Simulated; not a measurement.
# Co2Cr4, PBE: a self-consistent calculation at fixed positions

Program: an electronic-structure code (development build), plane waves with its own PAW datasets. The cell is strained, with displaced atoms. It was generated, and needn't be a real material.

## Input

Lengths are in Å, energies in eV and positions fractional. Keys for the starting density, mixing and convergence are left out.

```yaml
crystal:
  lattice:
    - [-0.005071, 4.237783, 4.254596]
    - [4.260648, -0.017704, 4.267229]
    - [4.239735, 4.229502, 0.003209]
  atoms:
    - { symbol: Co, position: [0.011529, 0.988521, 0.004653] }
    - { symbol: Co, position: [0.238416, 0.25847, 0.237029] }
    - { symbol: Cr, position: [0.613793, 0.630352, 0.611216] }
    - { symbol: Cr, position: [0.146972, 0.624796, 0.617443] }
    - { symbol: Cr, position: [0.636747, 0.616126, 0.116681] }
    - { symbol: Cr, position: [0.664424, 0.123329, 0.603844] }
kpoints:
  mp_grid: { grid: [4, 4, 4], shift: [0.5, 0.0, 0.5] }
magnetization:
  spin_polarized: false
scf:
  occupations: { method: fermi_dirac, width: 0.0117 }
  lower_state_search: "off"
hamiltonian:
  pseudopotentials: { kind: paw }
  xc: pbe
basis:
  ecutwfc: 420
```

## Result

- Free energy: -23744.9168 eV per cell, -3957.4861 eV per atom (its zero depends on the PAW datasets)
- Energy extrapolated to zero smearing: -23744.9132 eV per cell
- Valence electrons: 90
- k-points at the start of the run: 32
- Spin: not polarised

Electrons near each atom are the smooth valence density's integral over a sphere (radii in Å: Co 1.39, Cr 1.40). The spheres may overlap, only waves up to 11 Å⁻¹ are summed, and the values aren't ionic charges.

| Atom | Electrons |
|---|---|
| Co 1 | 15.74 |
| Co 2 | 15.74 |
| Cr 3 | 12.68 |
| Cr 4 | 12.67 |
| Cr 5 | 12.66 |
| Cr 6 | 12.67 |

Long-wave Fourier components of the smooth valence density, as its integral over the cell times exp(-iG·r), in electrons:

| h k l | d, Å | Re | Im |
|---|---|---|---|
| 0 1 0 | 4.929 | -2.61 | 2.65 |
| 1 0 0 | 4.910 | 0.53 | 1.32 |
| 1 1 1 | 4.902 | -5.55 | 0.22 |
| 0 0 1 | 4.897 | -2.14 | -0.63 |
| 1 1 0 | 4.259 | 4.43 | -0.70 |
| 0 1 1 | 4.253 | -1.68 | 0.06 |
| 1 0 1 | 4.242 | 1.85 | -3.52 |
| 1 2 1 | 3.015 | 25.2 | 1.12 |
| 1 -1 0 | 3.013 | 25.3 | 3.19 |
| 0 1 -1 | 3.009 | 25.0 | -0.87 |
| 1 0 -1 | 3.004 | 24.7 | -1.37 |
| 2 1 1 | 3.002 | 24.8 | -2.40 |
| 1 1 2 | 2.994 | 25.1 | -1.34 |
| 1 2 0 | 2.573 | 23.6 | 23.6 |

This state isn't known to be the ground state.
